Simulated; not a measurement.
# K2Cu2O4, a composed functional: a self-consistent calculation at fixed positions

Program: an electronic-structure code (development build), plane waves with its own PAW datasets. The cell matches entry 1527505 of the Crystallography Open Database, at 1.015 times its volume per atom.

## Input

Lengths are in Å, energies in eV and positions fractional. Keys for the starting density, mixing and convergence are left out.

```yaml
crystal:
  lattice:
    - [2.19601167, 5.90460803, 0.0]
    - [2.19601167, -5.90460803, 0.0]
    - [0.0, 0.0, -5.44731498]
  atoms:
    - { symbol: K, position: [0.3, 0.7, 0.75] }
    - { symbol: K, position: [0.7, 0.3, 0.25] }
    - { symbol: Cu, position: [0.0, 0.0, 0.75] }
    - { symbol: Cu, position: [0.0, 0.0, 0.25] }
    - { symbol: O, position: [0.106, 0.894, 0.0] }
    - { symbol: O, position: [0.894, 0.106, 0.5] }
    - { symbol: O, position: [0.894, 0.106, 0.0] }
    - { symbol: O, position: [0.106, 0.894, 0.5] }
kpoints:
  mp_grid: { grid: [5, 5, 4], shift: [0.5, 0.5, 0.5] }
magnetization:
  spin_polarized: false
scf:
  occupations: { method: fermi_dirac }
  lower_state_search: "off"
hamiltonian:
  pseudopotentials: { kind: paw }
  xc:
    exchange: { pbe: { weight: 1.0, kappa: 0.741, mu: 0.1233 } }
    correlation: pbe
basis:
  ecutwfc: 420
```

## Result

- Free energy: -18426.7028 eV per cell, -2303.3379 eV per atom (its zero depends on the PAW datasets)
- Energy extrapolated to zero smearing: -18426.6974 eV per cell
- Valence electrons: 80
- k-points at the start of the run: 18
- Spin: not polarised

Electrons near each atom are the smooth valence density's integral over a sphere (radii in Å: K 1.40, Cu 1.40, O 0.95). The spheres may overlap, only waves up to 11 Å⁻¹ are summed, and the values aren't ionic charges.

| Atom | Electrons |
|---|---|
| K 1 | 7.87 |
| K 2 | 7.87 |
| Cu 3 | 19.71 |
| Cu 4 | 19.71 |
| O 5 | 5.59 |
| O 6 | 5.59 |
| O 7 | 5.59 |
| O 8 | 5.59 |

Long-wave Fourier components of the smooth valence density, as its integral over the cell times exp(-iG·r), in electrons:

| h k l | d, Å | Re | Im |
|---|---|---|---|
| 1 -1 0 | 5.905 | 28.1 | 0.00 |
| 0 1 0 | 4.117 | 44.7 | 0.00 |
| 1 0 0 | 4.117 | 44.7 | 0.00 |
| 1 -1 1 | 4.004 | -7.37 | 0.00 |
| 1 -1 -1 | 4.004 | 7.37 | 0.00 |
| 0 1 1 | 3.284 | -10.4 | 0.00 |
| 0 1 -1 | 3.284 | 10.4 | 0.00 |
| 1 0 1 | 3.284 | 10.4 | 0.00 |
| 1 0 -1 | 3.284 | -10.4 | 0.00 |
| 2 -2 0 | 2.952 | 15.7 | 0.00 |
| 1 -2 0 | 2.931 | 29.1 | 0.00 |
| 2 -1 0 | 2.931 | 29.1 | 0.00 |
| 0 0 2 | 2.724 | -19.9 | 0.00 |
| 2 -2 1 | 2.596 | 8.32 | 0.00 |

This state isn't known to be the ground state.
